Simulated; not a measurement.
# ErSe, r2SCAN0: a self-consistent calculation at fixed positions

Program: an electronic-structure code (development build), plane waves with its own PAW datasets. The cell is a known structure type with other elements put in, at an estimated volume. It was generated, and needn't be a real material.

## Input

Lengths are in Å, energies in eV and positions fractional. Keys for the starting density, mixing and convergence are left out.

```yaml
crystal:
  lattice:
    - [0.0, 2.830961, 2.830961]
    - [2.830961, 0.0, 2.830961]
    - [2.830961, 2.830961, 0.0]
  atoms:
    - { symbol: Er, position: [0.0, 0.0, 0.0] }
    - { symbol: Se, position: [0.5, 0.5, 0.5] }
kpoints:
  mp_grid: { grid: [3, 3, 3], shift: [0, 0, 0] }
magnetization:
  spin_polarized: false
scf:
  occupations: { method: fermi_dirac }
hamiltonian:
  pseudopotentials: { kind: paw }
  xc: r2scan0
basis:
  ecutwfc: 500
```

## Result

The hybrid ran on the mesh above. Its free energy and density were then corrected to a 6×6×6 mesh, by adding the change that an r2SCAN run showed between the two meshes.

- Free energy: -17572.9995 eV per cell, -8786.4997 eV per atom (its zero depends on the PAW datasets)
- Valence electrons: 38
- Spin: not polarised

Electrons near each atom are the smooth valence density's integral over a sphere (radii in Å: Er 1.40, Se 1.40). The spheres may overlap, only waves up to 11 Å⁻¹ are summed, and the values aren't ionic charges.

| Atom | Electrons |
|---|---|
| Er 1 | 20.18 |
| Se 2 | 15.31 |

Long-wave Fourier components of the smooth valence density, as its integral over the cell times exp(-iG·r), in electrons:

| h k l | d, Å | Re | Im |
|---|---|---|---|
| 0 0 1 | 3.269 | 3.89 | 0.00 |
| 0 1 0 | 3.269 | 3.88 | 0.00 |
| 1 0 0 | 3.269 | 3.88 | 0.00 |
| 1 1 1 | 3.269 | 3.89 | 0.00 |
| 0 1 1 | 2.831 | 24.7 | 0.00 |
| 1 0 1 | 2.831 | 24.7 | 0.00 |
| 1 1 0 | 2.831 | 24.7 | 0.00 |
| 0 1 -1 | 2.002 | 18.2 | 0.00 |
| 1 0 -1 | 2.002 | 18.2 | 0.00 |
| 1 1 2 | 2.002 | 18.2 | 0.00 |
| 1 -1 0 | 2.002 | 18.2 | 0.00 |
| 1 2 1 | 2.002 | 18.2 | 0.00 |
| 2 1 1 | 2.002 | 18.2 | 0.00 |
| 0 1 2 | 1.707 | 1.96 | 0.00 |

A later search on this cell and these settings reached a lower state, so the state above isn't the ground state.
